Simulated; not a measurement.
# Os2Pt, r2SCAN: a self-consistent calculation at fixed positions

Program: an electronic-structure code (development build), plane waves with its own PAW datasets. The cell is a known structure type with other elements put in, at an estimated volume. It was generated, and needn't be a real material.

## Input

Lengths are in Å, energies in eV and positions fractional. Keys for the starting density, mixing and convergence are left out.

```yaml
crystal:
  lattice:
    - [4.33146127, 0.0, 0.0]
    - [-2.16573064, 3.75115876, 0.0]
    - [0.0, 0.0, 2.73810242]
  atoms:
    - { symbol: Os, position: [0.3333, 0.6667, 0.5] }
    - { symbol: Os, position: [0.6666, 0.3333, 0.5] }
    - { symbol: Pt, position: [0.0, 0.0, 0.0] }
kpoints:
  mp_grid: { grid: [5, 5, 7], shift: [0.0, 0.0, 0.5] }
magnetization:
  spin_polarized: false
scf:
  occupations: { method: fermi_dirac }
  lower_state_search: "off"
hamiltonian:
  pseudopotentials: { kind: paw }
  xc: r2scan
basis:
  ecutwfc: 500
```

## Result

- Free energy: -35330.6570 eV per cell, -11776.8857 eV per atom (its zero depends on the PAW datasets)
- Energy extrapolated to zero smearing: -35330.5937 eV per cell
- Valence electrons: 50
- k-points at the start of the run: 36
- Spin: not polarised

Electrons near each atom are the smooth valence density's integral over a sphere (radii in Å: Os 1.40, Pt 1.40). The spheres may overlap, only waves up to 11 Å⁻¹ are summed, and the values aren't ionic charges.

| Atom | Electrons |
|---|---|
| Os 1 | 15.11 |
| Os 2 | 15.11 |
| Pt 3 | 17.20 |

Long-wave Fourier components of the smooth valence density, as its integral over the cell times exp(-iG·r), in electrons:

| h k l | d, Å | Re | Im |
|---|---|---|---|
| 0 1 0 | 3.751 | 1.91 | 0.00 |
| 1 0 0 | 3.751 | 1.90 | 0.00 |
| 1 -1 0 | 3.751 | 1.90 | 0.00 |
| 0 0 1 | 2.738 | -6.46 | 0.00 |
| 0 1 1 | 2.212 | 13.6 | 0.00 |
| 0 1 -1 | 2.212 | 13.6 | 0.00 |
| 1 0 1 | 2.212 | 13.6 | 0.00 |
| 1 0 -1 | 2.212 | 13.6 | 0.00 |
| 1 -1 1 | 2.212 | 13.6 | 0.00 |
| 1 -1 -1 | 2.212 | 13.6 | 0.00 |
| 1 1 0 | 2.166 | 18.9 | 0.00 |
| 1 -2 0 | 2.166 | 18.9 | 0.00 |
| 2 -1 0 | 2.166 | 18.9 | 0.01 |
| 0 2 0 | 1.876 | 1.33 | 0.00 |

This state isn't known to be the ground state.
